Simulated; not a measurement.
# Cs2V2O4, PBE: a self-consistent calculation at fixed positions

Program: an electronic-structure code (development build), plane waves with its own PAW datasets. The cell is a known structure type with other elements put in, at an estimated volume. It was generated, and needn't be a real material.

## Input

Lengths are in Å, energies in eV and positions fractional. Keys for the starting density, mixing and convergence are left out.

```yaml
crystal:
  lattice:
    - [0.0, 0.0, 5.04724341]
    - [5.12306045, -2.95848651, 2.5236212]
    - [5.12306045, 2.95848651, -2.5236212]
  atoms:
    - { symbol: Cs, position: [0.0247, 0.75, 0.25] }
    - { symbol: Cs, position: [0.9753, 0.25, 0.75] }
    - { symbol: V, position: [0.5, 0.0, 0.5], spin: 2, spin_axis: [0.0, 0.0, 1.0] }
    - { symbol: V, position: [0.5, 0.5, 0.0], spin: 2, spin_axis: [0.0, 0.0, 1.0] }
    - { symbol: O, position: [0.0, 0.354, 0.354] }
    - { symbol: O, position: [0.5, 0.146, 0.146] }
    - { symbol: O, position: [0.0, 0.646, 0.646] }
    - { symbol: O, position: [0.5, 0.854, 0.854] }
kpoints:
  mp_grid: { grid: [5, 4, 4], shift: [0.0, 0.0, 0.0] }
magnetization:
  noncollinear: true
  spin_orbit: false
scf:
  occupations: { method: fermi_dirac }
hamiltonian:
  pseudopotentials: { kind: paw }
  xc: pbe
basis:
  ecutwfc: 420
```

## Result

The moments were held by a constraint that the input above leaves out: spin_locking {"lock_directions": true}.

- Free energy: -19433.2693 eV per cell, -2429.1587 eV per atom (its zero depends on the PAW datasets)
- Energy extrapolated to zero smearing: -19433.1570 eV per cell
- Valence electrons: 68
- k-points at the start of the run: 27
- Spin: spinor wavefunctions
- Total spin moment of the cell: about (0.0, 0.0, 4.0) μB

Electrons near each atom are the smooth valence density's integral over a sphere (radii in Å: Cs 1.40, V 1.40, O 0.95). The spheres may overlap, only waves up to 11 Å⁻¹ are summed, and the values aren't ionic charges. The spin moments are the program's own, under a smooth weight round each atom that overlaps its neighbours', so an atom can show some of a neighbour's spin and they needn't add up to the total.

| Atom | Electrons | Spin moment (x, y, z), μB |
|---|---|---|
| Cs 1 | 6.81 | 0.00, 0.00, 0.00 |
| Cs 2 | 6.81 | 0.00, 0.00, 0.00 |
| V 3 | 11.67 | 0.00, 0.00, 1.90 |
| V 4 | 11.67 | 0.00, 0.00, 1.90 |
| O 5 | 5.54 | 0.00, 0.00, -0.12 |
| O 6 | 5.54 | 0.00, 0.00, -0.12 |
| O 7 | 5.54 | 0.00, 0.00, -0.12 |
| O 8 | 5.54 | 0.00, 0.00, -0.12 |

Long-wave Fourier components of the smooth valence density, as its integral over the cell times exp(-iG·r), in electrons:

| h k l | d, Å | Re | Im |
|---|---|---|---|
| 0 1 1 | 5.123 | -15.3 | 0.00 |
| 1 0 -1 | 4.528 | -11.4 | 0.00 |
| 1 1 0 | 4.528 | -11.4 | 0.00 |
| 1 0 0 | 3.840 | -9.97 | 0.00 |
| 1 1 -1 | 3.840 | 9.97 | 0.00 |
| 1 0 -2 | 3.073 | -22.9 | 0.00 |
| 1 1 1 | 3.073 | 22.9 | 0.00 |
| 1 2 0 | 3.073 | -22.9 | 0.00 |
| 1 -1 -1 | 3.073 | 22.9 | 0.00 |
| 0 1 -1 | 2.958 | -4.20 | 0.00 |
| 1 2 1 | 2.829 | 16.9 | 0.00 |
| 1 -1 -2 | 2.829 | 16.9 | 0.00 |
| 0 0 2 | 2.562 | 6.51 | 0.00 |
| 0 2 0 | 2.562 | 6.51 | 0.00 |
